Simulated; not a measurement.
# Cs3AlF5O, r2SCAN: a self-consistent calculation at fixed positions

Program: an electronic-structure code (development build), plane waves with its own PAW datasets. The cell is a crystal's, with a point defect. It was generated, and needn't be a real material.

## Input

Lengths are in Å, energies in eV and positions fractional. Keys for the starting density, mixing and convergence are left out.

```yaml
crystal:
  lattice:
    - [-0.004823, 4.706228, 4.687213]
    - [4.702404, -0.039211, 4.721601]
    - [4.683772, 4.721984, -0.020579]
  atoms:
    - { symbol: Cs, position: [0.240505, 0.239559, 0.26067] }
    - { symbol: Cs, position: [0.758059, 0.745813, 0.756712] }
    - { symbol: Cs, position: [0.991672, 0.994476, 0.017546] }
    - { symbol: Al, position: [0.482144, 0.506666, 0.508554] }
    - { symbol: F, position: [0.301432, 0.711477, 0.299929] }
    - { symbol: O, position: [0.298701, 0.699766, 0.692963] }
    - { symbol: F, position: [0.699188, 0.314435, 0.665913] }
    - { symbol: F, position: [0.708174, 0.275647, 0.321866] }
    - { symbol: F, position: [0.318319, 0.319116, 0.687197] }
    - { symbol: F, position: [0.682996, 0.675728, 0.310991] }
kpoints:
  mp_grid: { grid: [4, 4, 4], shift: [0.0, 0.5, 0.0] }
magnetization:
  spin_polarized: false
scf:
  occupations: { method: fermi_dirac, width: 0.0565 }
  lower_state_search: "off"
hamiltonian:
  pseudopotentials: { kind: paw }
  xc: r2scan
basis:
  ecutwfc: 500
```

## Result

- Free energy: -22226.9895 eV per cell, -2222.6990 eV per atom (its zero depends on the PAW datasets)
- Energy extrapolated to zero smearing: -22226.9334 eV per cell
- Valence electrons: 71
- k-points at the start of the run: 32
- Spin: not polarised

Electrons near each atom are the smooth valence density's integral over a sphere (radii in Å: Cs 1.40, Al 1.40, F 0.96, O 0.95). The spheres may overlap, only waves up to 11 Å⁻¹ are summed, and the values aren't ionic charges.

| Atom | Electrons |
|---|---|
| Cs 1 | 6.67 |
| Cs 2 | 6.67 |
| Cs 3 | 6.72 |
| Al 4 | 5.30 |
| F 5 | 6.76 |
| O 6 | 5.52 |
| F 7 | 6.78 |
| F 8 | 6.74 |
| F 9 | 6.82 |
| F 10 | 6.79 |

Long-wave Fourier components of the smooth valence density, as its integral over the cell times exp(-iG·r), in electrons:

| h k l | d, Å | Re | Im |
|---|---|---|---|
| 0 1 0 | 5.479 | -8.00 | -0.69 |
| 0 0 1 | 5.450 | -11.0 | -1.92 |
| 1 0 0 | 5.426 | -7.86 | 1.29 |
| 1 1 1 | 5.419 | -12.1 | -1.37 |
| 1 0 1 | 4.733 | 11.2 | -1.63 |
| 1 1 0 | 4.714 | 12.5 | -0.46 |
| 0 1 1 | 4.695 | 12.1 | 0.51 |
| 0 1 -1 | 3.360 | 5.66 | 4.31 |
| 1 -1 0 | 3.342 | 4.59 | -0.75 |
| 1 2 1 | 3.332 | 7.29 | -0.75 |
| 1 1 2 | 3.325 | 7.57 | -0.66 |
| 1 0 -1 | 3.322 | 6.64 | -0.97 |
| 2 1 1 | 3.321 | 6.15 | -0.33 |
| 1 -1 1 | 2.865 | 6.52 | 2.75 |

This state isn't known to be the ground state.
